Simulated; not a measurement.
# GeCsI3, a composed functional: a self-consistent calculation at fixed positions

Program: an electronic-structure code (development build), plane waves with its own PAW datasets. The cell is a known structure type with other elements put in, then strained and with its atoms displaced. It was generated, and needn't be a real material.

## Input

Lengths are in Å, energies in eV and positions fractional. Keys for the starting density, mixing and convergence are left out.

```yaml
crystal:
  lattice:
    - [6.12043, 0.116046, 0.044599]
    - [0.116046, 6.292583, -0.050247]
    - [0.044599, -0.050247, 6.154341]
  atoms:
    - { symbol: Ge, position: [0.057154, 0.979082, 0.012289] }
    - { symbol: Cs, position: [0.496334, 0.529847, 0.482506] }
    - { symbol: I, position: [0.505372, 0.017372, 0.003245] }
    - { symbol: I, position: [0.000689, 0.587798, 0.025996] }
    - { symbol: I, position: [0.100503, 0.977964, 0.482945] }
kpoints:
  mp_grid: { grid: [3, 3, 3], shift: [0.0, 0.5, 0.0] }
magnetization:
  spin_polarized: false
scf:
  occupations: { method: fermi_dirac }
  lower_state_search: "off"
hamiltonian:
  pseudopotentials: { kind: paw }
  xc:
    exchange: { pbe: { weight: 1.0, kappa: 0.73, mu: 0.1898 } }
    correlation: { pbe: { weight: 1.0, beta: 0.0624 } }
basis:
  ecutwfc: 420
```

## Result

- Free energy: -32385.3288 eV per cell, -6477.0658 eV per atom (its zero depends on the PAW datasets)
- Energy extrapolated to zero smearing: -32385.3288 eV per cell
- Valence electrons: 74
- k-points at the start of the run: 14
- Spin: not polarised

Electrons near each atom are the smooth valence density's integral over a sphere (radii in Å: Ge 1.40, Cs 1.40, I 1.40). The spheres may overlap, only waves up to 11 Å⁻¹ are summed, and the values aren't ionic charges.

| Atom | Electrons |
|---|---|
| Ge 1 | 12.63 |
| Cs 2 | 6.68 |
| I 3 | 15.08 |
| I 4 | 15.17 |
| I 5 | 15.09 |

Long-wave Fourier components of the smooth valence density, as its integral over the cell times exp(-iG·r), in electrons:

| h k l | d, Å | Re | Im |
|---|---|---|---|
| 0 1 0 | 6.289 | 22.8 | 11.1 |
| 0 0 1 | 6.153 | 20.5 | -5.97 |
| 1 0 0 | 6.117 | 17.0 | -12.8 |
| 1 1 0 | 4.469 | 3.56 | -0.81 |
| 0 1 -1 | 4.435 | 3.80 | 4.20 |
| 1 0 1 | 4.371 | 3.78 | 1.00 |
| 0 1 1 | 4.362 | 6.78 | 3.88 |
| 1 0 -1 | 4.306 | 6.05 | 7.38 |
| 1 -1 0 | 4.305 | 0.18 | -20.9 |
| 1 1 -1 | 3.618 | -25.6 | 12.0 |
| 1 1 1 | 3.615 | -25.2 | 11.0 |
| 1 -1 1 | 3.564 | -26.4 | -4.70 |
| 1 -1 -1 | 3.491 | -21.6 | -4.27 |
| 0 2 0 | 3.144 | 37.6 | -7.59 |

This state isn't known to be the ground state.
